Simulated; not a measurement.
# Ba3Cd2Sb4, r2SCAN with spin-orbit coupling: a self-consistent calculation at fixed positions

Program: an electronic-structure code (development build), plane waves with its own PAW datasets. The cell matches entry 4306710 of the Crystallography Open Database, at 1.029 times its volume per atom.

## Input

Lengths are in Å, energies in eV and positions fractional. Keys for the starting density, mixing and convergence are left out.

```yaml
crystal:
  lattice:
    - [0.0, 4.914549, 0.0]
    - [9.003746, -2.457274, 0.0]
    - [2.933029, 0.0, -7.182157]
  atoms:
    - { symbol: Ba, position: [0.14194, 0.28388, 0.40969] }
    - { symbol: Ba, position: [0.85806, 0.71612, 0.59031] }
    - { symbol: Ba, position: [0.0, 0.0, 0.0] }
    - { symbol: Cd, position: [0.33167, 0.66334, 0.97174] }
    - { symbol: Cd, position: [0.66833, 0.33666, 0.02826] }
    - { symbol: Sb, position: [0.20771, 0.41542, 0.80346] }
    - { symbol: Sb, position: [0.79229, 0.58458, 0.19654] }
    - { symbol: Sb, position: [0.49775, 0.9955, 0.68486] }
    - { symbol: Sb, position: [0.50225, 0.0045, 0.31514] }
kpoints:
  mp_grid: { grid: [4, 2, 3], shift: [0.5, 0.5, 0.0] }
magnetization:
  noncollinear: true
  spin_orbit: true
scf:
  occupations: { method: gaussian, width: 0.1253 }
hamiltonian:
  pseudopotentials: { kind: paw_fr }
  xc: r2scan
basis:
  ecutwfc: 500
```

## Result

- Free energy: -60335.3989 eV per cell, -6703.9332 eV per atom (its zero depends on the PAW datasets)
- Energy extrapolated to zero smearing: -60335.3989 eV per cell
- Valence electrons: 130
- k-points at the start of the run: 12
- Spin: spinor wavefunctions, with every site's spin moment under 0.01 μB

Electrons near each atom are the smooth valence density's integral over a sphere (radii in Å: Ba 1.40, Cd 1.40, Sb 1.40). The spheres may overlap, only waves up to 11 Å⁻¹ are summed, and the values aren't ionic charges.

| Atom | Electrons |
|---|---|
| Ba 1 | 7.33 |
| Ba 2 | 7.33 |
| Ba 3 | 7.37 |
| Cd 4 | 18.70 |
| Cd 5 | 18.70 |
| Sb 6 | 13.18 |
| Sb 7 | 13.18 |
| Sb 8 | 13.18 |
| Sb 9 | 13.18 |

Long-wave Fourier components of the smooth valence density, as its integral over the cell times exp(-iG·r), in electrons:

| h k l | d, Å | Re | Im |
|---|---|---|---|
| 0 1 0 | 8.335 | -10.9 | 0.00 |
| 0 0 1 | 7.182 | 29.0 | 0.00 |
| 0 1 1 | 6.876 | -27.9 | 0.00 |
| 1 0 0 | 4.714 | -20.1 | 0.00 |
| 1 -1 0 | 4.714 | -20.1 | 0.00 |
| 0 1 -1 | 4.642 | -24.4 | 0.00 |
| 0 2 1 | 4.398 | -18.6 | 0.00 |
| 0 2 0 | 4.168 | 13.9 | 0.00 |
| 1 0 1 | 4.150 | 16.3 | 0.00 |
| 1 -1 -1 | 4.150 | 16.3 | 0.00 |
| 0 1 2 | 3.873 | -4.62 | 0.00 |
| 1 0 -1 | 3.761 | -25.1 | 0.00 |
| 1 -1 1 | 3.761 | -25.1 | 0.00 |
| 1 1 0 | 3.681 | -8.79 | 0.00 |

This state isn't known to be the ground state.
